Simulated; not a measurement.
# Ni4Zn8O8, PBE: a self-consistent calculation at fixed positions

Program: an electronic-structure code (development build), plane waves with its own PAW datasets. The cell is a slab in vacuum. It was generated, and needn't be a real material.

## Input

Lengths are in Å, energies in eV and positions fractional. Keys for the starting density, mixing and convergence are left out.

```yaml
crystal:
  lattice:
    - [7.815782, 0.0, 0.0]
    - [-0.051815, 2.683295, 0.0]
    - [0.0, 0.0, 21.032192]
  atoms:
    - { symbol: Ni, position: [0.980241, 0.449078, 0.141466] }
    - { symbol: Ni, position: [0.950939, 0.970283, 0.3658] }
    - { symbol: Ni, position: [0.498327, 0.945144, 0.027054] }
    - { symbol: Ni, position: [0.465321, 0.457162, 0.251195] }
    - { symbol: Zn, position: [0.151606, 0.435486, 0.019835] }
    - { symbol: Zn, position: [0.123715, 0.972732, 0.242589] }
    - { symbol: Zn, position: [0.63312, 0.957743, 0.149398] }
    - { symbol: Zn, position: [0.601098, 0.478822, 0.375157] }
    - { symbol: Zn, position: [0.312334, 0.461467, 0.130046] }
    - { symbol: Zn, position: [0.286899, 0.978596, 0.354093] }
    - { symbol: Zn, position: [0.827215, 0.949186, 0.038354] }
    - { symbol: Zn, position: [0.790816, 0.451757, 0.262232] }
    - { symbol: O, position: [0.382875, 0.953711, 0.205487] }
    - { symbol: O, position: [0.349512, 0.48529, 0.429052] }
    - { symbol: O, position: [0.879364, 0.953395, 0.187325] }
    - { symbol: O, position: [0.85455, 0.489784, 0.413094] }
    - { symbol: O, position: [0.57874, 0.443423, 0.072739] }
    - { symbol: O, position: [0.549022, 0.959289, 0.293486] }
    - { symbol: O, position: [0.078387, 0.947891, 0.096361] }
    - { symbol: O, position: [0.049169, 0.473568, 0.320466] }
kpoints:
  mp_grid: { grid: [3, 7, 1], shift: [0.5, 0.0, 0.0] }
magnetization:
  spin_polarized: false
scf:
  occupations: { method: fermi_dirac }
  lower_state_search: "off"
hamiltonian:
  pseudopotentials: { kind: paw }
  xc: pbe
basis:
  ecutwfc: 420
```

## Result

- Free energy: -54434.7882 eV per cell, -2721.7394 eV per atom (its zero depends on the PAW datasets)
- Energy extrapolated to zero smearing: -54434.6614 eV per cell
- Valence electrons: 216
- k-points at the start of the run: 11
- Spin: not polarised

Electrons near each atom are the smooth valence density's integral over a sphere (radii in Å: Ni 1.38, Zn 1.40, O 0.95). The spheres may overlap, only waves up to 11 Å⁻¹ are summed, and the values aren't ionic charges.

| Atom | Electrons |
|---|---|
| Ni 1 | 19.18 |
| Ni 2 | 19.03 |
| Ni 3 | 18.38 |
| Ni 4 | 19.85 |
| Zn 5 | 11.20 |
| Zn 6 | 11.42 |
| Zn 7 | 11.47 |
| Zn 8 | 11.21 |
| Zn 9 | 11.37 |
| Zn 10 | 11.33 |
| Zn 11 | 11.18 |
| Zn 12 | 11.31 |
| O 13 | 5.83 |
| O 14 | 5.39 |
| O 15 | 5.78 |
| O 16 | 5.60 |
| O 17 | 5.77 |
| O 18 | 5.82 |
| O 19 | 5.76 |
| O 20 | 5.73 |

Long-wave Fourier components of the smooth valence density, as its integral over the cell times exp(-iG·r), in electrons:

| h k l | d, Å | Re | Im |
|---|---|---|---|
| 0 0 1 | 21.032 | 38.8 | -146 |
| 0 0 2 | 10.516 | -20.9 | -12.8 |
| 1 0 0 | 7.814 | -1.28 | 0.79 |
| 1 0 1 | 7.325 | -4.17 | -3.33 |
| 1 0 -1 | 7.325 | -6.57 | -0.31 |
| 0 0 3 | 7.011 | 31.3 | -32.2 |
| 1 0 2 | 6.272 | -2.57 | 1.53 |
| 1 0 -2 | 6.272 | -0.16 | -0.63 |
| 0 0 4 | 5.258 | -10.5 | -19.3 |
| 1 0 3 | 5.218 | -1.59 | -10.8 |
| 1 0 -3 | 5.218 | -11.0 | 12.4 |
| 1 0 4 | 4.362 | -27.3 | -0.13 |
| 1 0 -4 | 4.362 | -28.8 | -9.61 |
| 0 0 5 | 4.206 | 25.1 | -5.37 |

This state isn't known to be the ground state.
